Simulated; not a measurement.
# Al2V4O8, PBE: a self-consistent calculation at fixed positions

Program: an electronic-structure code (development build), plane waves with its own PAW datasets. The cell matches entry 9012337 of the Crystallography Open Database, at 1.023 times its volume per atom.

## Input

Lengths are in Å, energies in eV and positions fractional. Keys for the starting density, mixing and convergence are left out.

```yaml
crystal:
  lattice:
    - [0.0, 4.126728, 4.126728]
    - [4.126728, 0.0, 4.126728]
    - [4.126728, 4.126728, 0.0]
  atoms:
    - { symbol: Al, position: [0.0, 0.0, 0.0] }
    - { symbol: Al, position: [0.25, 0.25, 0.25] }
    - { symbol: V, position: [0.625, 0.625, 0.625] }
    - { symbol: V, position: [0.125, 0.625, 0.625] }
    - { symbol: V, position: [0.625, 0.625, 0.125] }
    - { symbol: V, position: [0.625, 0.125, 0.625] }
    - { symbol: O, position: [0.376, 0.376, 0.376] }
    - { symbol: O, position: [0.378, 0.874, 0.874] }
    - { symbol: O, position: [0.376, 0.376, 0.872] }
    - { symbol: O, position: [0.874, 0.378, 0.874] }
    - { symbol: O, position: [0.872, 0.376, 0.376] }
    - { symbol: O, position: [0.874, 0.874, 0.874] }
    - { symbol: O, position: [0.376, 0.872, 0.376] }
    - { symbol: O, position: [0.874, 0.874, 0.378] }
kpoints:
  mp_grid: { grid: [4, 4, 4], shift: [0.0, 0.0, 0.0] }
magnetization:
  spin_polarized: false
scf:
  occupations: { method: fermi_dirac }
  lower_state_search: "off"
hamiltonian:
  pseudopotentials: { kind: paw }
  xc: pbe
basis:
  ecutwfc: 420
```

## Result

- Free energy: -17276.6548 eV per cell, -1234.0468 eV per atom (its zero depends on the PAW datasets)
- Energy extrapolated to zero smearing: -17276.4802 eV per cell
- Valence electrons: 106
- k-points at the start of the run: 8
- Spin: not polarised

Electrons near each atom are the smooth valence density's integral over a sphere (radii in Å: Al 1.40, V 1.40, O 0.95). The spheres may overlap, only waves up to 11 Å⁻¹ are summed, and the values aren't ionic charges.

| Atom | Electrons |
|---|---|
| Al 1 | 3.93 |
| Al 2 | 3.93 |
| V 3 | 12.75 |
| V 4 | 12.75 |
| V 5 | 12.75 |
| V 6 | 12.75 |
| O 7 | 5.81 |
| O 8 | 5.81 |
| O 9 | 5.81 |
| O 10 | 5.81 |
| O 11 | 5.81 |
| O 12 | 5.81 |
| O 13 | 5.81 |
| O 14 | 5.81 |

Long-wave Fourier components of the smooth valence density, as its integral over the cell times exp(-iG·r), in electrons:

| h k l | d, Å | Re | Im |
|---|---|---|---|
| 0 0 1 | 4.765 | -13.8 | 13.8 |
| 0 1 0 | 4.765 | -13.8 | 13.8 |
| 1 0 0 | 4.765 | -13.8 | 13.8 |
| 1 1 1 | 4.765 | -13.8 | -13.8 |
| 0 1 -1 | 2.918 | 0.76 | 0.00 |
| 1 0 -1 | 2.918 | 0.76 | 0.00 |
| 1 1 2 | 2.918 | 0.76 | 0.00 |
| 1 2 1 | 2.918 | 0.76 | 0.00 |
| 1 -1 0 | 2.918 | 0.76 | 0.00 |
| 2 1 1 | 2.918 | 0.76 | 0.00 |
| 0 1 2 | 2.489 | 10.3 | 10.3 |
| 0 2 1 | 2.489 | 10.3 | 10.3 |
| 1 0 2 | 2.489 | 10.3 | 10.3 |
| 1 1 -1 | 2.489 | 10.3 | -10.3 |

This state isn't known to be the ground state.
